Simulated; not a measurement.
# LuFe2O4, PBE +U: a self-consistent calculation at fixed positions

Program: an electronic-structure code (development build), plane waves with its own PAW datasets. The cell is strained, with displaced atoms. It was generated, and needn't be a real material.

## Input

Lengths are in Å, energies in eV and positions fractional. Keys for the starting density, mixing and convergence are left out.

```yaml
crystal:
  lattice:
    - [3.364962, 0.01894, 0.011947]
    - [-1.666079, 2.924865, -0.03839]
    - [0.018325, -2.047897, 8.424403]
  atoms:
    - { symbol: Lu, position: [0.983907, 0.006145, 0.007685], spin: 0.6 }
    - { symbol: Fe, position: [0.155845, 0.435511, 0.641067], spin: -4.49 }
    - { symbol: Fe, position: [0.773234, 0.541148, 0.349204], spin: -4.49 }
    - { symbol: O, position: [0.131561, 0.277788, 0.371998], spin: 0.6 }
    - { symbol: O, position: [0.842916, 0.768414, 0.625116], spin: 0.6 }
    - { symbol: O, position: [0.305322, 0.583367, 0.895577], spin: 0.6 }
    - { symbol: O, position: [0.694707, 0.427042, 0.139454], spin: 0.6 }
kpoints:
  mp_grid: { grid: [6, 6, 2], shift: [0.0, 0.5, 0.0] }
magnetization:
  spin_polarized: true
scf:
  occupations: { method: fermi_dirac }
  lower_state_search: "off"
hamiltonian:
  pseudopotentials: { kind: paw }
  xc: pbe
  hubbard: { projectors: atomic, sites: [{ species: Fe, l: d, u_eff: 2.73 }] }
basis:
  ecutwfc: 420
```

## Result

- Free energy: -25963.5353 eV per cell, -3709.0765 eV per atom (its zero depends on the PAW datasets)
- Valence electrons: 81
- Spin: collinear
- Total spin moment of the cell: about -9.0 μB

Electrons near each atom are the smooth valence density's integral over a sphere (radii in Å: Lu 1.40, Fe 1.40, O 0.95). The spheres may overlap, only waves up to 11 Å⁻¹ are summed, and the values aren't ionic charges. The spin moments are the program's own, from other spheres that don't overlap.

| Atom | Electrons | Spin moment, μB |
|---|---|---|
| Lu 1 | 23.26 | -0.02 |
| Fe 2 | 15.72 | -3.42 |
| Fe 3 | 16.30 | -3.44 |
| O 4 | 5.76 | -0.34 |
| O 5 | 5.75 | -0.27 |
| O 6 | 5.78 | -0.07 |
| O 7 | 5.84 | -0.16 |

Long-wave Fourier components of the smooth valence density, as its integral over the cell times exp(-iG·r), in electrons:

| h k l | d, Å | Re | Im |
|---|---|---|---|
| 0 0 1 | 8.401 | 5.32 | -2.66 |
| 0 0 2 | 4.201 | 13.5 | -2.47 |
| 0 1 -1 | 2.921 | 27.7 | -0.66 |
| 1 0 0 | 2.912 | 27.1 | 3.88 |
| 1 -1 0 | 2.880 | 21.2 | 3.78 |
| 1 0 -1 | 2.860 | -10.8 | -2.32 |
| 0 1 0 | 2.844 | -12.0 | -1.88 |
| 1 -1 1 | 2.841 | -7.58 | -1.16 |
| 0 0 3 | 2.800 | 37.1 | 1.51 |
| 0 1 -2 | 2.682 | 23.3 | 3.04 |
| 1 0 1 | 2.654 | 21.6 | 2.47 |
| 1 -1 -1 | 2.621 | 29.2 | 3.86 |
| 1 0 -2 | 2.540 | 17.5 | 3.65 |
| 1 -1 2 | 2.536 | 21.9 | 5.03 |

This state isn't known to be the ground state.
